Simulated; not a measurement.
# FeB2Au2Tm, a composed functional +U: a self-consistent calculation at fixed positions

Program: an electronic-structure code (development build), plane waves with its own PAW datasets. The cell is a stack of two films. It was generated, and needn't be a real material.

## Input

Lengths are in Å, energies in eV and positions fractional. Keys for the starting density, mixing and convergence are left out.

```yaml
crystal:
  lattice:
    - [3.045144, -0.009359, -0.011346]
    - [0.009359, -2.988455, -0.038624]
    - [-0.038985, 0.132714, 10.209591]
  atoms:
    - { symbol: Fe, position: [0.77546, 0.359377, 0.130312], spin: 4.0 }
    - { symbol: B, position: [0.255797, 0.847896, 0.182402] }
    - { symbol: B, position: [0.234897, 0.800761, 0.058882] }
    - { symbol: Au, position: [0.356037, 0.496603, 0.388589] }
    - { symbol: Au, position: [0.816216, 0.955573, 0.614974] }
    - { symbol: Tm, position: [0.387821, 0.467424, 0.842151], spin: -2.0 }
kpoints:
  mp_grid: { grid: [6, 6, 2], shift: [0.5, 0.0, 0.5] }
magnetization:
  spin_polarized: true
scf:
  occupations: { method: fermi_dirac }
hamiltonian:
  pseudopotentials: { kind: paw }
  xc: { exchange: r2scan, correlation: pbesol }
  hubbard:
    projectors: all-electron-ortho-atomic
    sites:
      - { species: Fe, l: d, u_eff: 4.79 }
      - { species: Tm, l: f, u_eff: 7.47 }
basis:
  ecutwfc: 500
```

## Result

- Free energy: -44086.8627 eV per cell, -7347.8105 eV per atom (its zero depends on the PAW datasets)
- Energy extrapolated to zero smearing: -44086.8255 eV per cell
- Valence electrons: 83
- k-points at the start of the run: 36
- Spin: collinear
- Total spin moment of the cell: about 0.8 μB

Electrons near each atom are the smooth valence density's integral over a sphere (radii in Å: Fe 1.40, B 1.15, Au 1.40, Tm 1.40). The spheres may overlap, only waves up to 11 Å⁻¹ are summed, and the values aren't ionic charges. The spin moments are the program's own, from other spheres that don't overlap.

| Atom | Electrons | Spin moment, μB |
|---|---|---|
| Fe 1 | 15.82 | 3.11 |
| B 2 | 3.63 | -0.02 |
| B 3 | 3.71 | 0.01 |
| Au 4 | 17.74 | -0.01 |
| Au 5 | 17.81 | -0.01 |
| Tm 6 | 20.87 | -2.12 |

Long-wave Fourier components of the smooth valence density, as its integral over the cell times exp(-iG·r), in electrons:

| h k l | d, Å | Re | Im |
|---|---|---|---|
| 0 0 1 | 10.207 | -1.14 | 3.87 |
| 0 0 2 | 5.103 | -3.86 | 0.50 |
| 0 0 3 | 3.402 | -12.7 | -6.56 |
| 1 0 0 | 3.045 | -12.5 | -0.34 |
| 0 1 0 | 2.988 | -21.4 | -6.15 |
| 1 0 -1 | 2.924 | -4.90 | 2.56 |
| 1 0 1 | 2.912 | -1.25 | -4.26 |
| 0 1 -1 | 2.888 | -7.33 | -14.3 |
| 0 1 1 | 2.848 | -15.9 | -1.56 |
| 1 0 -2 | 2.623 | -30.6 | 24.6 |
| 0 1 -2 | 2.608 | 6.19 | 29.0 |
| 1 0 2 | 2.606 | 38.0 | -19.4 |
| 0 0 4 | 2.552 | -39.0 | -8.07 |
| 0 1 2 | 2.550 | 4.34 | -23.8 |

This state isn't known to be the ground state. An open f shell has many self-consistent states, and a run often ends in a higher one.
